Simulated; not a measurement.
# Ca2Pt6O8, PBE: a self-consistent calculation at fixed positions

Program: an electronic-structure code (development build), plane waves with its own PAW datasets. The cell is a known structure type with other elements put in, then strained and with its atoms displaced. It was generated, and needn't be a real material.

## Input

Lengths are in Å, energies in eV and positions fractional. Keys for the starting density, mixing and convergence are left out.

```yaml
crystal:
  lattice:
    - [5.776725, 0.012828, -0.014306]
    - [0.012828, 5.780034, -0.018689]
    - [-0.014306, -0.018689, 5.877111]
  atoms:
    - { symbol: Ca, position: [0.999666, 0.996325, 0.002489] }
    - { symbol: Ca, position: [0.501826, 0.498299, 0.498234] }
    - { symbol: Pt, position: [0.252841, 0.993177, 0.502803] }
    - { symbol: Pt, position: [0.504058, 0.746665, 0.002178] }
    - { symbol: Pt, position: [0.743058, 0.003734, 0.50836] }
    - { symbol: Pt, position: [0.498121, 0.24736, 0.996872] }
    - { symbol: Pt, position: [0.00317, 0.500728, 0.74575] }
    - { symbol: Pt, position: [0.993392, 0.500638, 0.245135] }
    - { symbol: O, position: [0.24561, 0.257095, 0.253588] }
    - { symbol: O, position: [0.248247, 0.748976, 0.747638] }
    - { symbol: O, position: [0.74964, 0.751963, 0.244058] }
    - { symbol: O, position: [0.755275, 0.253465, 0.749142] }
    - { symbol: O, position: [0.749266, 0.745553, 0.750356] }
    - { symbol: O, position: [0.751467, 0.250374, 0.255101] }
    - { symbol: O, position: [0.253142, 0.247891, 0.749704] }
    - { symbol: O, position: [0.254419, 0.753879, 0.250578] }
kpoints:
  mp_grid: { grid: [3, 3, 3], shift: [0.5, 0.0, 0.5] }
magnetization:
  spin_polarized: false
scf:
  occupations: { method: fermi_dirac }
  lower_state_search: "off"
hamiltonian:
  pseudopotentials: { kind: paw }
  xc: pbe
basis:
  ecutwfc: 420
```

## Result

- Free energy: -83308.0285 eV per cell, -5206.7518 eV per atom (its zero depends on the PAW datasets)
- Energy extrapolated to zero smearing: -83307.9784 eV per cell
- Valence electrons: 176
- k-points at the start of the run: 14
- Spin: not polarised

Electrons near each atom are the smooth valence density's integral over a sphere (radii in Å: Ca 1.40, Pt 1.40, O 0.95). The spheres may overlap, only waves up to 11 Å⁻¹ are summed, and the values aren't ionic charges.

| Atom | Electrons |
|---|---|
| Ca 1 | 8.52 |
| Ca 2 | 8.54 |
| Pt 3 | 17.22 |
| Pt 4 | 17.21 |
| Pt 5 | 17.18 |
| Pt 6 | 17.13 |
| Pt 7 | 17.28 |
| Pt 8 | 17.26 |
| O 9 | 5.68 |
| O 10 | 5.72 |
| O 11 | 5.72 |
| O 12 | 5.72 |
| O 13 | 5.71 |
| O 14 | 5.70 |
| O 15 | 5.71 |
| O 16 | 5.70 |

Long-wave Fourier components of the smooth valence density, as its integral over the cell times exp(-iG·r), in electrons:

| h k l | d, Å | Re | Im |
|---|---|---|---|
| 0 0 1 | 5.877 | -0.18 | 0.95 |
| 0 1 0 | 5.780 | -0.38 | 0.53 |
| 1 0 0 | 5.777 | -0.79 | 0.64 |
| 0 1 -1 | 4.134 | -13.6 | -0.36 |
| 1 0 -1 | 4.130 | -12.5 | 0.47 |
| 1 0 1 | 4.110 | -11.8 | 0.32 |
| 0 1 1 | 4.108 | -12.7 | 1.15 |
| 1 1 0 | 4.095 | -13.4 | -0.49 |
| 1 -1 0 | 4.077 | -14.2 | -0.49 |
| 1 1 -1 | 3.372 | 0.58 | 0.34 |
| 1 -1 1 | 3.351 | 2.22 | -0.24 |
| 1 -1 -1 | 3.348 | 2.34 | 0.22 |
| 1 1 1 | 3.347 | -2.22 | -0.04 |
| 0 0 2 | 2.938 | -1.86 | -2.61 |

This state isn't known to be the ground state.
